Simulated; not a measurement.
# H6P2O8, PBE: a self-consistent calculation at fixed positions

Program: an electronic-structure code (development build), plane waves with its own PAW datasets. The cell is a known structure type with other elements put in, then strained and with its atoms displaced. It was generated, and needn't be a real material.

## Input

Lengths are in Å, energies in eV and positions fractional. Keys for the starting density, mixing and convergence are left out.

```yaml
crystal:
  lattice:
    - [5.740754, 0.010735, -0.003755]
    - [0.009198, 4.913943, -0.004457]
    - [-0.002982, -0.00413, 4.504149]
  atoms:
    - { symbol: H, position: [0.2164, 0.325201, 0.978747] }
    - { symbol: H, position: [0.276884, 0.654955, 0.48676] }
    - { symbol: H, position: [0.756904, 0.332141, 0.965698] }
    - { symbol: H, position: [0.77391, 0.68964, 0.456741] }
    - { symbol: H, position: [0.487868, 0.871278, 0.944245] }
    - { symbol: H, position: [0.997375, 0.13673, 0.480565] }
    - { symbol: P, position: [0.015893, 0.820542, 0.983623] }
    - { symbol: P, position: [0.497295, 0.145314, 0.539541] }
    - { symbol: O, position: [0.196768, 0.698978, 0.879313] }
    - { symbol: O, position: [0.270479, 0.317039, 0.390791] }
    - { symbol: O, position: [0.792459, 0.710362, 0.921084] }
    - { symbol: O, position: [0.698897, 0.307905, 0.393542] }
    - { symbol: O, position: [0.004456, 0.104274, 0.901327] }
    - { symbol: O, position: [0.486595, 0.89199, 0.428941] }
    - { symbol: O, position: [0.503409, 0.196905, 0.834629] }
    - { symbol: O, position: [0.032896, 0.836641, 0.302067] }
kpoints:
  mp_grid: { grid: [3, 4, 4], shift: [0.0, 0.5, 0.5] }
magnetization:
  spin_polarized: false
scf:
  occupations: { method: cold, width: 0.211 }
  lower_state_search: "off"
hamiltonian:
  pseudopotentials: { kind: paw }
  xc: pbe
basis:
  ecutwfc: 420
```

## Result

- Free energy: -6129.3106 eV per cell, -383.0819 eV per atom (its zero depends on the PAW datasets)
- Energy extrapolated to zero smearing: -6129.3106 eV per cell
- Valence electrons: 64
- k-points at the start of the run: 24
- Spin: not polarised

Electrons near each atom are the smooth valence density's integral over a sphere (radii in Å: H 0.66, P 1.39, O 0.95). The spheres may overlap, only waves up to 11 Å⁻¹ are summed, and the values aren't ionic charges.

| Atom | Electrons |
|---|---|
| H 1 | 0.33 |
| H 2 | 0.35 |
| H 3 | 0.31 |
| H 4 | 0.31 |
| H 5 | 0.32 |
| H 6 | 0.34 |
| P 7 | 13.13 |
| P 8 | 11.34 |
| O 9 | 6.17 |
| O 10 | 5.66 |
| O 11 | 5.96 |
| O 12 | 5.79 |
| O 13 | 5.94 |
| O 14 | 6.08 |
| O 15 | 6.05 |
| O 16 | 5.95 |

Long-wave Fourier components of the smooth valence density, as its integral over the cell times exp(-iG·r), in electrons:

| h k l | d, Å | Re | Im |
|---|---|---|---|
| 1 0 0 | 5.741 | 0.98 | -2.19 |
| 0 1 0 | 4.914 | 8.72 | 0.33 |
| 0 0 1 | 4.504 | 0.72 | 0.89 |
| 1 1 0 | 3.740 | 1.59 | 10.2 |
| 1 -1 0 | 3.726 | -0.53 | -10.9 |
| 1 0 -1 | 3.546 | 12.0 | 2.54 |
| 1 0 1 | 3.541 | 11.4 | 0.12 |
| 0 1 -1 | 3.323 | -0.06 | 7.04 |
| 0 1 1 | 3.317 | 0.30 | 8.45 |
| 1 1 -1 | 2.881 | 4.29 | 2.91 |
| 1 1 1 | 2.874 | 2.08 | 1.11 |
| 1 -1 1 | 2.872 | 4.95 | -3.24 |
| 2 0 0 | 2.870 | 4.21 | -3.56 |
| 1 -1 -1 | 2.870 | 5.56 | -0.76 |

This state isn't known to be the ground state.
